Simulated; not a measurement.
# Ag2Sn2Dy2, PBE: a self-consistent calculation at fixed positions

Program: an electronic-structure code (development build), plane waves with its own PAW datasets. The cell matches entry 7209333 of the Crystallography Open Database, at 1.013 times its volume per atom.

## Input

Lengths are in Å, energies in eV and positions fractional. Keys for the starting density, mixing and convergence are left out.

```yaml
crystal:
  lattice:
    - [4.7034284, 0.0, 0.0]
    - [-2.3517142, 4.07329153, 0.0]
    - [0.0, 0.0, 7.37603634]
  atoms:
    - { symbol: Ag, position: [0.6667, 0.3333, 0.30797] }
    - { symbol: Ag, position: [0.3334, 0.6667, 0.80797] }
    - { symbol: Sn, position: [0.6667, 0.3333, 0.72] }
    - { symbol: Sn, position: [0.3334, 0.6667, 0.22] }
    - { symbol: Dy, position: [0.0, 0.0, 0.0], spin: 5.0 }
    - { symbol: Dy, position: [0.0, 0.0, 0.5], spin: -5.0 }
kpoints:
  mp_grid: { grid: [5, 5, 3], shift: [0.0, 0.0, 0.0] }
magnetization:
  spin_polarized: true
scf:
  occupations: { method: cold, width: 0.0921 }
hamiltonian:
  pseudopotentials: { kind: paw }
  xc: pbe
basis:
  ecutwfc: 420
```

## Result

- Free energy: -48443.5386 eV per cell, -8073.9231 eV per atom (its zero depends on the PAW datasets)
- Energy extrapolated to zero smearing: -48443.5364 eV per cell
- Valence electrons: 106
- k-points at the start of the run: 38
- Spin: collinear
- Total spin moment of the cell: about 0.0 μB

Electrons near each atom are the smooth valence density's integral over a sphere (radii in Å: Ag 1.40, Sn 1.40, Dy 1.40). The spheres may overlap, only waves up to 11 Å⁻¹ are summed, and the values aren't ionic charges. The spin moments are the program's own, from other spheres that don't overlap.

| Atom | Electrons | Spin moment, μB |
|---|---|---|
| Ag 1 | 18.19 | 0.00 |
| Ag 2 | 18.19 | 0.00 |
| Sn 3 | 12.40 | 0.00 |
| Sn 4 | 12.40 | 0.00 |
| Dy 5 | 17.79 | 4.67 |
| Dy 6 | 17.80 | -4.64 |

Long-wave Fourier components of the smooth valence density, as its integral over the cell times exp(-iG·r), in electrons:

| h k l | d, Å | Re | Im |
|---|---|---|---|
| 0 1 0 | 4.073 | 4.83 | 0.00 |
| 1 0 0 | 4.073 | 4.82 | 0.01 |
| 1 -1 0 | 4.073 | 4.82 | 0.01 |
| 0 0 2 | 3.688 | -10.6 | 12.1 |
| 0 1 1 | 3.566 | -6.89 | 11.8 |
| 0 1 -1 | 3.566 | 6.87 | 11.8 |
| 1 0 1 | 3.566 | 6.86 | -11.8 |
| 1 0 -1 | 3.566 | -6.88 | -11.8 |
| 1 -1 1 | 3.566 | -6.88 | 11.8 |
| 1 -1 -1 | 3.566 | 6.87 | 11.8 |
| 0 1 2 | 2.734 | 39.1 | -5.01 |
| 0 1 -2 | 2.734 | 39.1 | 5.01 |
| 1 0 2 | 2.734 | 39.1 | -5.02 |
| 1 0 -2 | 2.734 | 39.1 | 5.01 |

A later search on this cell and these settings reached a state 2.5 meV per atom lower, so the state above isn't the ground state. An open f shell has many self-consistent states, and a run often ends in a higher one.
